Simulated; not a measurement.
# B8Mo2Lu2, PBE: a self-consistent calculation at fixed positions

Program: an electronic-structure code (development build), plane waves with its own PAW datasets. The cell is a known structure type with other elements put in, then strained and with its atoms displaced. It was generated, and needn't be a real material.

## Input

Lengths are in Å, energies in eV and positions fractional. Keys for the starting density, mixing and convergence are left out.

```yaml
crystal:
  lattice:
    - [3.567075, 4.61828, -0.004218]
    - [3.596202, -4.640841, -0.00405]
    - [0.004168, 6.6e-05, -3.600957]
  atoms:
    - { symbol: B, position: [0.375252, 0.374969, 0.477726] }
    - { symbol: B, position: [0.618885, 0.614374, 0.520069] }
    - { symbol: Mo, position: [0.184531, 0.167659, 0.029917] }
    - { symbol: Mo, position: [0.840934, 0.839419, 0.012216] }
    - { symbol: B, position: [0.087948, 0.880179, 0.533935] }
    - { symbol: B, position: [0.885991, 0.06051, 0.521177] }
    - { symbol: B, position: [0.3644, 0.081941, 0.539936] }
    - { symbol: B, position: [0.612131, 0.929379, 0.490779] }
    - { symbol: B, position: [0.073632, 0.400944, 0.48094] }
    - { symbol: B, position: [0.935035, 0.63821, 0.529191] }
    - { symbol: Lu, position: [0.281969, 0.667421, 0.999995] }
    - { symbol: Lu, position: [0.68871, 0.283447, 0.013677] }
kpoints:
  mp_grid: { grid: [3, 3, 5], shift: [0.0, 0.0, 0.0] }
magnetization:
  spin_polarized: false
scf:
  occupations: { method: tetrahedron }
  lower_state_search: "off"
hamiltonian:
  pseudopotentials: { kind: paw }
  xc: pbe
basis:
  ecutwfc: 420
```

## Result

- Free energy: -40628.8140 eV per cell, -3385.7345 eV per atom (its zero depends on the PAW datasets)
- Valence electrons: 102
- k-points at the start of the run: 23
- Spin: not polarised

Electrons near each atom are the smooth valence density's integral over a sphere (radii in Å: B 1.15, Mo 1.40, Lu 1.40). The spheres may overlap, only waves up to 11 Å⁻¹ are summed, and the values aren't ionic charges.

| Atom | Electrons |
|---|---|
| B 1 | 3.47 |
| B 2 | 3.20 |
| Mo 3 | 13.35 |
| Mo 4 | 13.43 |
| B 5 | 3.82 |
| B 6 | 3.57 |
| B 7 | 3.41 |
| B 8 | 3.31 |
| B 9 | 3.14 |
| B 10 | 3.63 |
| Lu 11 | 23.19 |
| Lu 12 | 23.11 |

Long-wave Fourier components of the smooth valence density, as its integral over the cell times exp(-iG·r), in electrons:

| h k l | d, Å | Re | Im |
|---|---|---|---|
| 0 1 0 | 5.683 | -2.29 | -1.74 |
| 1 0 0 | 5.648 | -0.35 | -2.18 |
| 1 -1 0 | 4.630 | -8.68 | 0.27 |
| 0 0 1 | 3.601 | 41.8 | -2.99 |
| 1 1 0 | 3.582 | 24.1 | 11.7 |
| 0 1 1 | 3.044 | -7.68 | -2.63 |
| 0 1 -1 | 3.039 | -2.15 | -2.41 |
| 1 0 1 | 3.039 | -2.95 | -1.46 |
| 1 0 -1 | 3.034 | -3.86 | -1.44 |
| 1 -1 1 | 2.842 | -13.6 | 0.53 |
| 1 -1 -1 | 2.842 | -13.6 | 1.85 |
| 0 2 0 | 2.841 | -27.5 | -6.99 |
| 1 -2 0 | 2.841 | 32.8 | -6.27 |
| 2 -1 0 | 2.828 | 29.5 | -0.30 |

This state isn't known to be the ground state.
